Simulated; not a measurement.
# Cs2PdC2, PBE with spin-orbit coupling: a self-consistent calculation at fixed positions

Program: an electronic-structure code (development build), plane waves with its own PAW datasets. The cell is strained, with displaced atoms. It was generated, and needn't be a real material.

## Input

Lengths are in Å, energies in eV and positions fractional. Keys for the starting density, mixing and convergence are left out.

```yaml
crystal:
  lattice:
    - [2.818018, 4.850392, -0.00581]
    - [-2.817748, 4.850237, 0.047906]
    - [-0.050602, 0.022895, 5.281185]
  atoms:
    - { symbol: Cs, position: [0.330261, 0.334705, 0.275004] }
    - { symbol: Cs, position: [0.667721, 0.66858, 0.727305] }
    - { symbol: Pd, position: [0.994944, 0.004695, 0.994274], spin: 1, spin_axis: [-0.00958, 0.00433, 0.99994] }
    - { symbol: C, position: [0.004968, 0.994245, 0.383429] }
    - { symbol: C, position: [0.998907, 0.002689, 0.621283] }
kpoints:
  mp_grid: { grid: [4, 4, 4], shift: [0.5, 0.0, 0.0] }
magnetization:
  noncollinear: true
  spin_orbit: true
scf:
  occupations: { method: fermi_dirac }
hamiltonian:
  pseudopotentials: { kind: paw_fr }
  xc: pbe
basis:
  ecutwfc: 420
```

## Result

- Free energy: -18826.6659 eV per cell, -3765.3332 eV per atom (its zero depends on the PAW datasets)
- Energy extrapolated to zero smearing: -18826.6658 eV per cell
- Valence electrons: 44
- k-points at the start of the run: 64
- Spin: spinor wavefunctions, with every site's spin moment under 0.01 μB

Electrons near each atom are the smooth valence density's integral over a sphere (radii in Å: Cs 1.40, Pd 1.40, C 1.06). The spheres may overlap, only waves up to 11 Å⁻¹ are summed, and the values aren't ionic charges.

| Atom | Electrons |
|---|---|
| Cs 1 | 6.70 |
| Cs 2 | 6.70 |
| Pd 3 | 17.55 |
| C 4 | 4.26 |
| C 5 | 4.31 |

Long-wave Fourier components of the smooth valence density, as its integral over the cell times exp(-iG·r), in electrons:

| h k l | d, Å | Re | Im |
|---|---|---|---|
| 0 0 1 | 5.280 | 8.73 | 0.65 |
| 1 0 0 | 4.873 | 16.4 | 0.37 |
| 0 1 0 | 4.872 | 16.3 | -0.33 |
| 1 1 0 | 4.850 | 16.2 | 0.04 |
| 0 1 1 | 3.619 | 2.76 | 0.22 |
| 1 0 -1 | 3.603 | 16.9 | 0.04 |
| 1 1 1 | 3.587 | 16.7 | 0.49 |
| 1 0 1 | 3.559 | 2.57 | 1.01 |
| 1 1 -1 | 3.557 | 2.77 | -0.51 |
| 0 1 -1 | 3.544 | 16.4 | -0.98 |
| 1 -1 0 | 2.817 | 20.4 | 0.67 |
| 2 1 0 | 2.805 | 20.3 | 0.32 |
| 1 2 0 | 2.804 | 20.3 | -0.34 |
| 0 0 2 | 2.640 | 6.59 | 0.83 |

This state isn't known to be the ground state.
